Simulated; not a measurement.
# Pr2Pt4, PBE: a self-consistent calculation at fixed positions

Program: an electronic-structure code (development build), plane waves with its own PAW datasets. The cell is a slab in vacuum. It was generated, and needn't be a real material.

## Input

Lengths are in Å, energies in eV and positions fractional. Keys for the starting density, mixing and convergence are left out.

```yaml
crystal:
  lattice:
    - [5.340793, 0.0, 0.0]
    - [0.056038, 7.582229, 0.0]
    - [0.0, 0.0, 11.949458]
  atoms:
    - { symbol: Pr, position: [0.377316, 0.34133, 0.165443] }
    - { symbol: Pr, position: [0.891651, 0.623075, 0.169628] }
    - { symbol: Pt, position: [0.639118, 0.008608, 0.173255] }
    - { symbol: Pt, position: [0.416156, 0.728739, 0.043498] }
    - { symbol: Pt, position: [0.900134, 0.246741, 0.038445] }
    - { symbol: Pt, position: [0.126763, 0.01909, 0.182111] }
kpoints:
  mp_grid: { grid: [4, 3, 1], shift: [0.5, 0.0, 0.0] }
magnetization:
  spin_polarized: false
scf:
  occupations: { method: fermi_dirac }
  lower_state_search: "off"
hamiltonian:
  pseudopotentials: { kind: paw }
  xc: pbe
basis:
  ecutwfc: 420
```

## Result

- Free energy: -63957.1993 eV per cell, -10659.5332 eV per atom (its zero depends on the PAW datasets)
- Energy extrapolated to zero smearing: -63956.6500 eV per cell
- Valence electrons: 98
- k-points at the start of the run: 6
- Spin: not polarised

Electrons near each atom are the smooth valence density's integral over a sphere (radii in Å: Pr 1.40, Pt 1.40). The spheres may overlap, only waves up to 11 Å⁻¹ are summed, and the values aren't ionic charges.

| Atom | Electrons |
|---|---|
| Pr 1 | 10.47 |
| Pr 2 | 10.38 |
| Pt 3 | 16.87 |
| Pt 4 | 16.69 |
| Pt 5 | 16.75 |
| Pt 6 | 16.88 |

Long-wave Fourier components of the smooth valence density, as its integral over the cell times exp(-iG·r), in electrons:

| h k l | d, Å | Re | Im |
|---|---|---|---|
| 0 0 1 | 11.950 | 61.1 | -61.1 |
| 0 1 0 | 7.582 | 17.5 | -4.62 |
| 0 1 1 | 6.402 | 2.26 | -19.4 |
| 0 1 -1 | 6.402 | 8.80 | 14.7 |
| 0 0 2 | 5.975 | -2.18 | -58.0 |
| 1 0 0 | 5.341 | 0.53 | 1.36 |
| 1 0 1 | 4.876 | -0.75 | 0.76 |
| 1 0 -1 | 4.876 | -0.72 | 2.62 |
| 0 1 2 | 4.693 | -16.2 | -10.7 |
| 0 1 -2 | 4.693 | -11.2 | 13.4 |
| 1 1 0 | 4.381 | 7.43 | -13.5 |
| 1 -1 0 | 4.351 | -4.98 | 16.1 |
| 1 1 1 | 4.114 | 12.5 | -12.5 |
| 1 1 -1 | 4.114 | 9.57 | -19.6 |

This state isn't known to be the ground state.
